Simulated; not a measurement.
# HgAg4I4S2, a composed functional: a self-consistent calculation at fixed positions

Program: an electronic-structure code (development build), plane waves with its own PAW datasets. The cell is a crystal's, with a point defect. It was generated, and needn't be a real material.

## Input

Lengths are in Å, energies in eV and positions fractional. Keys for the starting density, mixing and convergence are left out.

```yaml
crystal:
  lattice:
    - [-0.022283, 7.925024, 0.058196]
    - [6.706206, -3.983161, -0.143783]
    - [0.117686, -0.055338, -7.26406]
  atoms:
    - { symbol: Hg, position: [0.988781, 0.979657, 0.547347] }
    - { symbol: Ag, position: [0.471453, 0.67109, 0.240537] }
    - { symbol: Ag, position: [0.486202, 0.296451, 0.748133] }
    - { symbol: Ag, position: [0.839966, 0.300387, 0.196216] }
    - { symbol: Ag, position: [0.181652, 0.681992, 0.740029] }
    - { symbol: I, position: [0.432772, 0.281783, 0.309964] }
    - { symbol: I, position: [0.52007, 0.702496, 0.818005] }
    - { symbol: I, position: [0.168722, 0.722062, 0.34524] }
    - { symbol: I, position: [0.877914, 0.305306, 0.817724] }
    - { symbol: S, position: [0.807929, 0.004899, 0.333661] }
    - { symbol: S, position: [0.265939, 0.042526, 0.834187] }
kpoints:
  mp_grid: { grid: [3, 3, 3], shift: [0.5, 0.5, 0.0] }
magnetization:
  spin_polarized: false
scf:
  occupations: { method: methfessel_paxton, width: 0.0825 }
  lower_state_search: "off"
hamiltonian:
  pseudopotentials: { kind: paw }
  xc: { exchange: r2scan, correlation: pbesol }
basis:
  ecutwfc: 500
```

## Result

- Free energy: -76258.0466 eV per cell, -6932.5497 eV per atom (its zero depends on the PAW datasets)
- Energy extrapolated to zero smearing: -76258.0462 eV per cell
- Valence electrons: 176
- k-points at the start of the run: 14
- Spin: not polarised

Electrons near each atom are the smooth valence density's integral over a sphere (radii in Å: Hg 1.40, Ag 1.40, I 1.40, S 1.32). The spheres may overlap, only waves up to 11 Å⁻¹ are summed, and the values aren't ionic charges.

| Atom | Electrons |
|---|---|
| Hg 1 | 18.61 |
| Ag 2 | 17.89 |
| Ag 3 | 18.35 |
| Ag 4 | 17.94 |
| Ag 5 | 18.00 |
| I 6 | 15.04 |
| I 7 | 15.09 |
| I 8 | 15.08 |
| I 9 | 15.09 |
| S 10 | 5.50 |
| S 11 | 5.72 |

Long-wave Fourier components of the smooth valence density, as its integral over the cell times exp(-iG·r), in electrons:

| h k l | d, Å | Re | Im |
|---|---|---|---|
| 0 0 1 | 7.260 | -13.4 | 7.14 |
| 1 -1 0 | 6.835 | -14.7 | 6.65 |
| 1 0 0 | 6.802 | -9.11 | -11.8 |
| 0 1 0 | 6.692 | -13.0 | -0.95 |
| 1 -1 -1 | 5.052 | -29.0 | 12.4 |
| 0 1 1 | 5.004 | -19.4 | -7.73 |
| 1 0 1 | 4.974 | -8.02 | 17.4 |
| 1 0 -1 | 4.954 | -23.4 | 9.16 |
| 1 -1 1 | 4.904 | -7.66 | 14.1 |
| 0 1 -1 | 4.841 | -17.6 | -12.3 |
| 2 -1 0 | 3.962 | -55.4 | 4.21 |
| 1 -2 0 | 3.897 | 60.1 | -4.63 |
| 1 1 0 | 3.878 | 59.4 | 2.09 |
| 0 0 2 | 3.630 | -73.0 | 21.8 |

This state isn't known to be the ground state.
